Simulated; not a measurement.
# AgCd2Au, PBE: a self-consistent calculation at fixed positions

Program: an electronic-structure code (development build), plane waves with its own PAW datasets. The cell is strained, with displaced atoms. It was generated, and needn't be a real material.

## Input

Lengths are in Å, energies in eV and positions fractional. Keys for the starting density, mixing and convergence are left out.

```yaml
crystal:
  lattice:
    - [0.004133, 3.257346, 3.286759]
    - [3.257531, 0.025428, 3.265464]
    - [3.293323, 3.271843, -0.010364]
  atoms:
    - { symbol: Ag, position: [0.992828, 0.995564, 0.979963] }
    - { symbol: Cd, position: [0.20239, 0.199468, 0.354523] }
    - { symbol: Cd, position: [0.821972, 0.704382, 0.744158] }
    - { symbol: Au, position: [0.504097, 0.498568, 0.522858] }
kpoints:
  mp_grid: { grid: [5, 5, 5], shift: [0.5, 0.5, 0.0] }
magnetization:
  spin_polarized: false
scf:
  occupations: { method: fermi_dirac }
  lower_state_search: "off"
hamiltonian:
  pseudopotentials: { kind: paw }
  xc: pbe
basis:
  ecutwfc: 420
```

## Result

- Free energy: -37247.9214 eV per cell, -9311.9804 eV per atom (its zero depends on the PAW datasets)
- Energy extrapolated to zero smearing: -37247.9049 eV per cell
- Valence electrons: 78
- k-points at the start of the run: 63
- Spin: not polarised

Electrons near each atom are the smooth valence density's integral over a sphere (radii in Å: Ag 1.40, Cd 1.40, Au 1.40). The spheres may overlap, only waves up to 11 Å⁻¹ are summed, and the values aren't ionic charges.

| Atom | Electrons |
|---|---|
| Ag 1 | 18.28 |
| Cd 2 | 19.06 |
| Cd 3 | 18.98 |
| Au 4 | 17.99 |

Long-wave Fourier components of the smooth valence density, as its integral over the cell times exp(-iG·r), in electrons:

| h k l | d, Å | Re | Im |
|---|---|---|---|
| 0 0 1 | 3.798 | -9.29 | 7.03 |
| 1 1 1 | 3.782 | -0.83 | 5.21 |
| 1 0 0 | 3.775 | 11.8 | 0.15 |
| 0 1 0 | 3.743 | 1.09 | 0.42 |
| 1 1 0 | 3.281 | 0.35 | -5.14 |
| 0 1 1 | 3.273 | -1.15 | 0.58 |
| 1 0 1 | 3.252 | -0.71 | 10.9 |
| 1 0 -1 | 2.329 | 34.7 | 3.99 |
| 1 1 2 | 2.321 | 37.0 | -7.41 |
| 2 1 1 | 2.314 | 37.8 | -2.37 |
| 1 2 1 | 2.306 | 39.3 | 5.57 |
| 0 1 -1 | 2.306 | 35.0 | 11.9 |
| 1 -1 0 | 2.293 | 37.2 | -7.55 |
| 0 1 2 | 1.984 | 12.2 | 0.62 |

This state isn't known to be the ground state.
